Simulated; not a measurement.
# CdRb2Se2N6, PBE with spin-orbit coupling: a self-consistent calculation at fixed positions

Program: an electronic-structure code (development build), plane waves with its own PAW datasets. The cell is a known structure type with other elements put in, at an estimated volume. It was generated, and needn't be a real material.

## Input

Lengths are in Å, energies in eV and positions fractional. Keys for the starting density, mixing and convergence are left out.

```yaml
crystal:
  lattice:
    - [5.689464, 0.0, 0.0]
    - [-2.844732, 4.927224, 0.0]
    - [-2.844732, 1.642408, 6.486808]
  atoms:
    - { symbol: Cd, position: [0.0, 0.0, 0.0] }
    - { symbol: Rb, position: [0.8038, 0.1962, 0.4113] }
    - { symbol: Rb, position: [0.1962, 0.8038, 0.5887] }
    - { symbol: Se, position: [0.62695, 0.37305, 0.88075] }
    - { symbol: Se, position: [0.37305, 0.62695, 0.11925] }
    - { symbol: "N", position: [0.74441, 0.25559, 0.77203] }
    - { symbol: "N", position: [0.74441, 0.71679, 0.77203] }
    - { symbol: "N", position: [0.28321, 0.25559, 0.77203] }
    - { symbol: "N", position: [0.25559, 0.74441, 0.22797] }
    - { symbol: "N", position: [0.71679, 0.74441, 0.22797] }
    - { symbol: "N", position: [0.25559, 0.28321, 0.22797] }
kpoints:
  mp_grid: { grid: [4, 4, 3], shift: [0.5, 0.5, 0.5] }
magnetization:
  noncollinear: true
  spin_orbit: true
scf:
  occupations: { method: cold, width: 0.1147 }
hamiltonian:
  pseudopotentials: { kind: paw_fr }
  xc: pbe
basis:
  ecutwfc: 420
```

## Result

- Free energy: -28021.7092 eV per cell, -2547.4281 eV per atom (its zero depends on the PAW datasets)
- Energy extrapolated to zero smearing: -28021.7053 eV per cell
- Valence electrons: 100
- k-points at the start of the run: 16
- Spin: spinor wavefunctions, with every site's spin moment under 0.01 μB

Electrons near each atom are the smooth valence density's integral over a sphere (radii in Å: Cd 1.40, Rb 1.40, Se 1.40, N 1.02). The spheres may overlap, only waves up to 11 Å⁻¹ are summed, and the values aren't ionic charges.

| Atom | Electrons |
|---|---|
| Cd 1 | 18.81 |
| Rb 2 | 7.50 |
| Rb 3 | 7.50 |
| Se 4 | 17.05 |
| Se 5 | 17.05 |
| N 6 | 4.88 |
| N 7 | 4.88 |
| N 8 | 4.88 |
| N 9 | 4.88 |
| N 10 | 4.88 |
| N 11 | 4.88 |

Long-wave Fourier components of the smooth valence density, as its integral over the cell times exp(-iG·r), in electrons:

| h k l | d, Å | Re | Im |
|---|---|---|---|
| 0 0 1 | 6.487 | 30.3 | 0.00 |
| 1 0 0 | 4.777 | 0.07 | 0.00 |
| 0 1 0 | 4.777 | 0.07 | 0.00 |
| 1 -1 -1 | 4.777 | 0.05 | 0.00 |
| 1 0 -1 | 4.396 | 14.4 | 0.00 |
| 0 1 1 | 4.396 | 14.4 | 0.00 |
| 1 -1 0 | 4.396 | 14.4 | 0.00 |
| 1 0 1 | 3.462 | -14.2 | 0.00 |
| 0 1 -1 | 3.462 | -14.2 | 0.00 |
| 1 -1 -2 | 3.462 | -14.2 | 0.00 |
| 0 0 2 | 3.243 | -1.11 | 0.00 |
| 0 1 2 | 3.054 | 39.9 | 0.00 |
| 1 0 -2 | 3.054 | 39.9 | 0.00 |
| 1 -1 1 | 3.054 | 39.9 | 0.00 |

A later search on this cell and these settings reached a state 44 meV per atom lower, so the state above isn't the ground state.
